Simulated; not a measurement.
# Ho3InN, r2SCAN: a self-consistent calculation at fixed positions

Program: an electronic-structure code (development build), plane waves with its own PAW datasets. The cell is a known structure type with other elements put in, then strained and with its atoms displaced. It was generated, and needn't be a real material.

## Input

Lengths are in Å, energies in eV and positions fractional. Keys for the starting density, mixing and convergence are left out.

```yaml
crystal:
  lattice:
    - [4.564756, -0.049076, 0.002886]
    - [-0.049076, 4.600988, -0.005831]
    - [0.002886, -0.005831, 4.750249]
  atoms:
    - { symbol: Ho, position: [0.510894, 0.5223, 0.99729] }
    - { symbol: Ho, position: [0.007595, 0.491798, 0.500835] }
    - { symbol: Ho, position: [0.538814, 0.992943, 0.454682] }
    - { symbol: In, position: [0.011357, 0.993898, 0.009773] }
    - { symbol: "N", position: [0.50209, 0.503515, 0.457291] }
kpoints:
  mp_grid: { grid: [4, 4, 4], shift: [0.5, 0.0, 0.0] }
magnetization:
  spin_polarized: false
scf:
  occupations: { method: fermi_dirac }
  lower_state_search: standard
hamiltonian:
  pseudopotentials: { kind: paw }
  xc: r2scan
basis:
  ecutwfc: 500
```

## Result

- Free energy: -39985.1219 eV per cell, -7997.0244 eV per atom (its zero depends on the PAW datasets)
- Energy extrapolated to zero smearing: -39984.6242 eV per cell
- Valence electrons: 81
- k-points at the start of the run: 32
- Spin: not polarised

Electrons near each atom are the smooth valence density's integral over a sphere (radii in Å: Ho 1.40, In 1.40, N 1.02). The spheres may overlap, only waves up to 11 Å⁻¹ are summed, and the values aren't ionic charges.

| Atom | Electrons |
|---|---|
| Ho 1 | 19.11 |
| Ho 2 | 19.12 |
| Ho 3 | 19.14 |
| In 4 | 11.70 |
| N 5 | 5.03 |

Long-wave Fourier components of the smooth valence density, as the integral over the cell of the density times exp(-iG·r), in electrons:

| h k l | d, Å | Re | Im |
|---|---|---|---|
| 0 0 1 | 4.750 | -10.4 | -6.28 |
| 0 1 0 | 4.600 | -10.9 | 2.75 |
| 1 0 0 | 4.564 | -10.6 | 3.77 |
| 0 1 -1 | 3.309 | -1.99 | 6.21 |
| 0 1 1 | 3.300 | -1.62 | -1.47 |
| 1 0 1 | 3.293 | -2.52 | 1.96 |
| 1 0 -1 | 3.289 | -4.43 | -6.53 |
| 1 -1 0 | 3.275 | -1.80 | 5.64 |
| 1 1 0 | 3.206 | -2.43 | -0.57 |
| 1 -1 1 | 2.700 | 41.1 | -2.29 |
| 1 -1 -1 | 2.693 | 39.1 | -6.76 |
| 1 1 -1 | 2.658 | 39.1 | -7.27 |
| 1 1 1 | 2.656 | 40.4 | -2.68 |
| 0 0 2 | 2.375 | 40.2 | 7.09 |

This state isn't known to be the ground state. Spin polarisation was switched off, and a magnetic state may lie much lower.
